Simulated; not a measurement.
# Ca2Pt2O6, PBE: a self-consistent calculation at fixed positions

Program: an electronic-structure code (development build), plane waves with its own PAW datasets. The cell is strained, with displaced atoms. It was generated, and needn't be a real material.

## Input

Lengths are in Å, energies in eV and positions fractional. Keys for the starting density, mixing and convergence are left out.

```yaml
crystal:
  lattice:
    - [3.096823, 0.016115, -0.011213]
    - [1.522843, -4.980971, 0.021194]
    - [0.026365, 0.039718, -7.293981]
  atoms:
    - { symbol: Ca, position: [0.25013, 0.508358, 0.772812] }
    - { symbol: Ca, position: [0.706835, 0.503764, 0.286264] }
    - { symbol: Pt, position: [0.015881, 0.00686, 0.983359] }
    - { symbol: Pt, position: [0.06436, 0.006716, 0.524527] }
    - { symbol: O, position: [0.897563, 0.14108, 0.789029] }
    - { symbol: O, position: [0.10594, 0.7689, 0.263668] }
    - { symbol: O, position: [0.59666, 0.734423, 0.966302] }
    - { symbol: O, position: [0.444539, 0.21863, 0.464498] }
    - { symbol: O, position: [0.442242, 0.240038, 0.032354] }
    - { symbol: O, position: [0.655805, 0.77408, 0.543563] }
kpoints:
  mp_grid: { grid: [6, 4, 3], shift: [0.5, 0.5, 0.0] }
magnetization:
  spin_polarized: false
scf:
  occupations: { method: cold, width: 0.0105 }
  lower_state_search: "off"
hamiltonian:
  pseudopotentials: { kind: paw }
  xc: pbe
basis:
  ecutwfc: 420
```

## Result

- Free energy: -32078.7980 eV per cell, -3207.8798 eV per atom (its zero depends on the PAW datasets)
- Energy extrapolated to zero smearing: -32078.7980 eV per cell
- Valence electrons: 92
- k-points at the start of the run: 36
- Spin: not polarised

Electrons near each atom are the smooth valence density's integral over a sphere (radii in Å: Ca 1.40, Pt 1.40, O 0.95). The spheres may overlap, only waves up to 11 Å⁻¹ are summed, and the values aren't ionic charges.

| Atom | Electrons |
|---|---|
| Ca 1 | 8.67 |
| Ca 2 | 9.03 |
| Pt 3 | 18.55 |
| Pt 4 | 17.81 |
| O 5 | 6.20 |
| O 6 | 5.67 |
| O 7 | 5.70 |
| O 8 | 5.82 |
| O 9 | 5.77 |
| O 10 | 5.81 |

Long-wave Fourier components of the smooth valence density, as the integral over the cell of the density times exp(-iG·r), in electrons:

| h k l | d, Å | Re | Im |
|---|---|---|---|
| 0 0 1 | 7.293 | 0.33 | 4.37 |
| 0 1 0 | 4.989 | 19.4 | 0.69 |
| 0 1 -1 | 4.138 | -4.93 | -7.14 |
| 0 1 1 | 4.097 | 3.84 | 4.34 |
| 0 0 2 | 3.647 | 20.0 | 6.39 |
| 1 0 0 | 2.966 | 11.2 | -2.35 |
| 0 1 -2 | 2.959 | 27.5 | 1.15 |
| 1 1 0 | 2.949 | 18.6 | -1.72 |
| 0 1 2 | 2.929 | 29.8 | -6.80 |
| 1 0 1 | 2.757 | 4.21 | 4.78 |
| 1 0 -1 | 2.738 | -3.21 | -3.38 |
| 1 1 1 | 2.737 | 0.94 | 4.36 |
| 1 1 -1 | 2.731 | 5.93 | 0.82 |
| 0 2 0 | 2.494 | 7.33 | -6.71 |

This state isn't known to be the ground state.
